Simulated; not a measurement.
# Pd3Lu, PBE: a self-consistent calculation at fixed positions

Program: an electronic-structure code (development build), plane waves with its own PAW datasets. The cell is a known structure type with other elements put in, then strained and with its atoms displaced. It was generated, and needn't be a real material.

## Input

Lengths are in Å, energies in eV and positions fractional. Keys for the starting density, mixing and convergence are left out.

```yaml
crystal:
  lattice:
    - [3.977097, -0.014857, 0.01606]
    - [-0.014857, 3.936305, -0.054187]
    - [0.01606, -0.054187, 3.93565]
  atoms:
    - { symbol: Pd, position: [0.974279, 0.487634, 0.522418], spin: 1, spin_axis: [-0.59493, 0.72026, -0.35676] }
    - { symbol: Pd, position: [0.51823, 0.992424, 0.504169], spin: 1, spin_axis: [-0.34825, 0.33583, -0.87518] }
    - { symbol: Pd, position: [0.500928, 0.491475, 0.993059], spin: 1, spin_axis: [-0.29411, -0.58692, 0.75434] }
    - { symbol: Lu, position: [0.995405, 0.989712, 0.984596] }
kpoints:
  mp_grid: { grid: [5, 5, 5], shift: [0.5, 0.0, 0.0] }
magnetization:
  noncollinear: true
  spin_orbit: false
scf:
  occupations: { method: fermi_dirac }
hamiltonian:
  pseudopotentials: { kind: paw }
  xc: pbe
basis:
  ecutwfc: 420
```

## Result

- Free energy: -35653.9328 eV per cell, -8913.4832 eV per atom (its zero depends on the PAW datasets)
- Energy extrapolated to zero smearing: -35653.8998 eV per cell
- Valence electrons: 79
- k-points at the start of the run: 125
- Spin: spinor wavefunctions, with every site's spin moment under 0.01 μB

Electrons near each atom are the smooth valence density's integral over a sphere (radii in Å: Pd 1.40, Lu 1.40). The spheres may overlap, only waves up to 11 Å⁻¹ are summed, and the values aren't ionic charges.

| Atom | Electrons |
|---|---|
| Pd 1 | 17.56 |
| Pd 2 | 17.54 |
| Pd 3 | 17.53 |
| Lu 4 | 23.25 |

Long-wave Fourier components of the smooth valence density, as its integral over the cell times exp(-iG·r), in electrons:

| h k l | d, Å | Re | Im |
|---|---|---|---|
| 1 0 0 | 3.977 | 5.73 | 4.49 |
| 0 1 0 | 3.935 | 5.81 | 0.11 |
| 0 0 1 | 3.934 | 5.85 | 4.84 |
| 0 1 -1 | 2.821 | 5.26 | 0.94 |
| 1 0 1 | 2.808 | 5.27 | -0.10 |
| 1 -1 0 | 2.808 | 5.65 | -0.37 |
| 1 1 0 | 2.787 | 5.74 | 0.21 |
| 1 0 -1 | 2.786 | 5.93 | -4.81 |
| 0 1 1 | 2.745 | 5.29 | 0.66 |
| 1 -1 1 | 2.313 | 41.1 | -1.48 |
| 1 1 -1 | 2.289 | 40.2 | 2.92 |
| 1 1 1 | 2.260 | 39.9 | 3.48 |
| 1 -1 -1 | 2.259 | 39.8 | -1.99 |
| 2 0 0 | 1.988 | 33.9 | 1.30 |

This state isn't known to be the ground state.
